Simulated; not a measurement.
# W4Cl15PS4, r2SCAN: a self-consistent calculation at fixed positions

Program: an electronic-structure code (development build), plane waves with its own PAW datasets. The cell is a crystal's, with a point defect. It was generated, and needn't be a real material.

## Input

Lengths are in Å, energies in eV and positions fractional. Keys for the starting density, mixing and convergence are left out.

```yaml
crystal:
  lattice:
    - [6.189066, 5.780752, -0.039359]
    - [-10.636981, 5.725293, 0.016243]
    - [-1.76086, -0.171522, 6.856929]
  atoms:
    - { symbol: W, position: [0.952182, 0.174334, 0.245426] }
    - { symbol: W, position: [0.462107, 0.678101, 0.245353] }
    - { symbol: W, position: [0.537444, 0.32299, 0.763137] }
    - { symbol: W, position: [0.04195, 0.824965, 0.745932] }
    - { symbol: Cl, position: [0.806451, 0.284621, 0.263498] }
    - { symbol: P, position: [0.305501, 0.777039, 0.26709] }
    - { symbol: Cl, position: [0.685464, 0.222815, 0.733013] }
    - { symbol: Cl, position: [0.186692, 0.72403, 0.737883] }
    - { symbol: Cl, position: [0.097847, 0.018524, 0.340084] }
    - { symbol: Cl, position: [0.597301, 0.515794, 0.356573] }
    - { symbol: Cl, position: [0.401302, 0.493149, 0.648526] }
    - { symbol: Cl, position: [0.902836, 0.985578, 0.650572] }
    - { symbol: S, position: [0.009986, 0.305707, 0.977169] }
    - { symbol: S, position: [0.505619, 0.799528, 0.969075] }
    - { symbol: S, position: [0.487875, 0.206342, 0.023189] }
    - { symbol: S, position: [0.993746, 0.696643, 0.028313] }
    - { symbol: Cl, position: [0.079366, 0.36296, 0.453265] }
    - { symbol: Cl, position: [0.584787, 0.865557, 0.450084] }
    - { symbol: Cl, position: [0.413802, 0.131822, 0.556041] }
    - { symbol: Cl, position: [0.922527, 0.627204, 0.551752] }
    - { symbol: Cl, position: [0.318938, 0.424561, 0.155859] }
    - { symbol: Cl, position: [0.817318, 0.92835, 0.15168] }
    - { symbol: Cl, position: [0.173498, 0.071906, 0.846656] }
    - { symbol: Cl, position: [0.687848, 0.572046, 0.847991] }
kpoints:
  mp_grid: { grid: [3, 2, 3], shift: [0.5, 0.5, 0.0] }
magnetization:
  spin_polarized: false
scf:
  occupations: { method: fermi_dirac, width: 0.1087 }
  lower_state_search: "off"
hamiltonian:
  pseudopotentials: { kind: paw }
  xc: r2scan
basis:
  ecutwfc: 500
```

## Result

- Free energy: -62217.1478 eV per cell, -2592.3812 eV per atom (its zero depends on the PAW datasets)
- Energy extrapolated to zero smearing: -62216.8741 eV per cell
- Valence electrons: 190
- k-points at the start of the run: 9
- Spin: not polarised

Electrons near each atom are the smooth valence density's integral over a sphere (radii in Å: W 1.40, Cl 1.28, P 1.39, S 1.32). The spheres may overlap, only waves up to 11 Å⁻¹ are summed, and the values aren't ionic charges.

| Atom | Electrons |
|---|---|
| W 1 | 12.34 |
| W 2 | 12.50 |
| W 3 | 12.56 |
| W 4 | 12.51 |
| Cl 5 | 6.40 |
| P 6 | 4.66 |
| Cl 7 | 6.46 |
| Cl 8 | 6.56 |
| Cl 9 | 6.19 |
| Cl 10 | 6.20 |
| Cl 11 | 6.17 |
| Cl 12 | 6.21 |
| S 13 | 5.21 |
| S 14 | 5.25 |
| S 15 | 5.39 |
| S 16 | 5.18 |
| Cl 17 | 6.12 |
| Cl 18 | 6.12 |
| Cl 19 | 6.13 |
| Cl 20 | 6.12 |
| Cl 21 | 6.08 |
| Cl 22 | 6.10 |
| Cl 23 | 6.11 |
| Cl 24 | 6.08 |

Long-wave Fourier components of the smooth valence density, as the integral over the cell of the density times exp(-iG·r), in electrons:

| h k l | d, Å | Re | Im |
|---|---|---|---|
| 0 1 0 | 11.306 | -0.79 | -1.99 |
| 1 0 0 | 7.937 | 1.14 | 1.93 |
| 1 -1 0 | 7.617 | 17.9 | -0.66 |
| 0 0 1 | 6.851 | -3.86 | 2.20 |
| 0 1 1 | 6.309 | -2.22 | -0.47 |
| 1 -1 -1 | 5.858 | -54.4 | 1.33 |
| 1 1 0 | 5.758 | 35.4 | 0.76 |
| 0 2 0 | 5.653 | -26.9 | -0.58 |
| 1 0 -1 | 5.609 | -3.38 | 0.69 |
| 0 1 -1 | 5.494 | 1.91 | -1.31 |
| 1 -2 0 | 5.404 | 1.78 | -0.91 |
| 1 -2 -1 | 4.871 | 2.93 | 1.51 |
| 1 0 1 | 4.846 | 1.92 | -0.70 |
| 0 2 1 | 4.736 | -25.8 | -0.69 |

This state isn't known to be the ground state.
